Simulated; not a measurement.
# Mn2As2, r2SCAN +U: a self-consistent calculation at fixed positions

Program: an electronic-structure code (development build), plane waves with its own PAW datasets. The cell is a known structure type with other elements put in, at an estimated volume. It was generated, and needn't be a real material.

## Input

Lengths are in Å, energies in eV and positions fractional. Keys for the starting density, mixing and convergence are left out.

```yaml
crystal:
  lattice:
    - [2.59372487, 2.59372487, 0.0]
    - [-2.59372487, 2.59372487, 0.0]
    - [0.0, 0.0, 5.18744974]
  atoms:
    - { symbol: Mn, position: [0.0, 0.0, 0.0], spin: 4.0 }
    - { symbol: Mn, position: [0.5, 0.5, 0.5], spin: 4.0 }
    - { symbol: As, position: [0.0, 0.0, 0.5] }
    - { symbol: As, position: [0.5, 0.5, 0.0] }
kpoints:
  mp_grid: { grid: [5, 5, 4], shift: [0.0, 0.0, 0.0] }
magnetization:
  spin_polarized: true
scf:
  occupations: { method: gaussian, width: 0.0267 }
hamiltonian:
  pseudopotentials: { kind: paw }
  xc: r2scan
  hubbard:
    projectors: all-electron-ortho-atomic
    sites: [{ species: Mn, l: d, u_eff: 6.84 }]
basis:
  ecutwfc: 500
```

## Result

- Free energy: -17535.0975 eV per cell, -4383.7744 eV per atom (its zero depends on the PAW datasets)
- Energy extrapolated to zero smearing: -17535.0975 eV per cell
- Valence electrons: 60
- k-points at the start of the run: 18
- Spin: collinear
- Total spin moment of the cell: about 8.1 μB

Electrons near each atom are the smooth valence density's integral over a sphere (radii in Å: Mn 1.40, As 1.40). The spheres may overlap, only waves up to 11 Å⁻¹ are summed, and the values aren't ionic charges. The spin moments are the program's own, from other spheres that don't overlap.

| Atom | Electrons | Spin moment, μB |
|---|---|---|
| Mn 1 | 14.13 | 4.41 |
| Mn 2 | 14.13 | 4.41 |
| As 3 | 14.33 | -0.39 |
| As 4 | 14.33 | -0.39 |

Long-wave Fourier components of the smooth valence density, as its integral over the cell times exp(-iG·r), in electrons:

| h k l | d, Å | Re | Im |
|---|---|---|---|
| 0 1 1 | 2.995 | 0.34 | 0.00 |
| 0 1 -1 | 2.995 | 0.34 | 0.00 |
| 1 0 1 | 2.995 | 0.34 | 0.00 |
| 1 0 -1 | 2.995 | 0.34 | 0.00 |
| 0 0 2 | 2.594 | 36.9 | 0.00 |
| 1 1 0 | 2.594 | 36.9 | 0.00 |
| 1 -1 0 | 2.594 | 36.9 | 0.00 |
| 0 2 0 | 1.834 | 26.7 | 0.00 |
| 1 1 2 | 1.834 | 26.7 | 0.00 |
| 1 1 -2 | 1.834 | 26.7 | 0.00 |
| 1 -1 2 | 1.834 | 26.7 | 0.00 |
| 1 -1 -2 | 1.834 | 26.7 | 0.00 |
| 2 0 0 | 1.834 | 26.7 | 0.00 |
| 0 1 3 | 1.564 | 0.60 | 0.00 |

This state isn't known to be the ground state.
